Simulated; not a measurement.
# Er4F8Cu4, r2SCAN: a self-consistent calculation at fixed positions

Program: an electronic-structure code (development build), plane waves with its own PAW datasets. The cell is a known structure type with other elements put in, at an estimated volume. It was generated, and needn't be a real material.

## Input

Lengths are in Å, energies in eV and positions fractional. Keys for the starting density, mixing and convergence are left out.

```yaml
crystal:
  lattice:
    - [3.466124, 0.0, 0.0]
    - [0.0, 17.844464, 0.0]
    - [-0.005435, 0.0, 3.457776]
  atoms:
    - { symbol: Er, position: [0.2305, 0.11717, 0.7509] }
    - { symbol: Er, position: [0.2695, 0.61717, 0.7491] }
    - { symbol: Er, position: [0.7695, 0.88283, 0.2491] }
    - { symbol: Er, position: [0.7305, 0.38283, 0.2509] }
    - { symbol: F, position: [0.289, 0.9989, 0.245] }
    - { symbol: F, position: [0.211, 0.4989, 0.255] }
    - { symbol: F, position: [0.711, 0.0011, 0.755] }
    - { symbol: F, position: [0.789, 0.5011, 0.745] }
    - { symbol: Cu, position: [0.2301, 0.2514, 0.2512] }
    - { symbol: Cu, position: [0.2699, 0.7514, 0.2488] }
    - { symbol: Cu, position: [0.7699, 0.7486, 0.7488] }
    - { symbol: Cu, position: [0.7301, 0.2486, 0.7512] }
    - { symbol: F, position: [0.2309, 0.3302, 0.7522] }
    - { symbol: F, position: [0.2691, 0.8302, 0.7478] }
    - { symbol: F, position: [0.7691, 0.6698, 0.2478] }
    - { symbol: F, position: [0.7309, 0.1698, 0.2522] }
kpoints:
  mp_grid: { grid: [5, 1, 5], shift: [0.5, 0.0, 0.5] }
magnetization:
  spin_polarized: false
scf:
  occupations: { method: fermi_dirac }
  lower_state_search: standard
hamiltonian:
  pseudopotentials: { kind: paw }
  xc: r2scan
basis:
  ecutwfc: 500
```

## Result

- Free energy: -81396.5442 eV per cell, -5087.2840 eV per atom (its zero depends on the PAW datasets)
- Energy extrapolated to zero smearing: -81395.7677 eV per cell
- Valence electrons: 220
- k-points at the start of the run: 13
- Spin: not polarised

Electrons near each atom are the smooth valence density's integral over a sphere (radii in Å: Er 1.40, F 0.96, Cu 1.40). The spheres may overlap, only waves up to 11 Å⁻¹ are summed, and the values aren't ionic charges.

| Atom | Electrons |
|---|---|
| Er 1 | 19.86 |
| Er 2 | 19.86 |
| Er 3 | 19.86 |
| Er 4 | 19.86 |
| F 5 | 6.69 |
| F 6 | 6.69 |
| F 7 | 6.69 |
| F 8 | 6.69 |
| Cu 9 | 18.83 |
| Cu 10 | 18.83 |
| Cu 11 | 18.83 |
| Cu 12 | 18.83 |
| F 13 | 6.75 |
| F 14 | 6.75 |
| F 15 | 6.75 |
| F 16 | 6.75 |

Long-wave Fourier components of the smooth valence density, as its integral over the cell times exp(-iG·r), in electrons:

| h k l | d, Å | Re | Im |
|---|---|---|---|
| 0 2 0 | 8.922 | -52.3 | 0.00 |
| 0 4 0 | 4.461 | 13.0 | 0.00 |
| 1 1 0 | 3.402 | -1.37 | 0.00 |
| 1 -1 0 | 3.402 | -1.37 | 0.00 |
| 0 1 1 | 3.395 | 0.84 | 0.00 |
| 0 1 -1 | 3.395 | 0.84 | 0.00 |
| 1 2 0 | 3.231 | -40.1 | 0.00 |
| 1 -2 0 | 3.231 | 40.1 | 0.00 |
| 0 2 1 | 3.224 | 43.2 | 0.00 |
| 0 2 -1 | 3.224 | -43.2 | 0.00 |
| 1 3 0 | 2.995 | -6.81 | 0.00 |
| 1 -3 0 | 2.995 | -6.81 | 0.00 |
| 0 3 1 | 2.989 | 0.78 | 0.00 |
| 0 3 -1 | 2.989 | 0.78 | 0.00 |

This state isn't known to be the ground state.
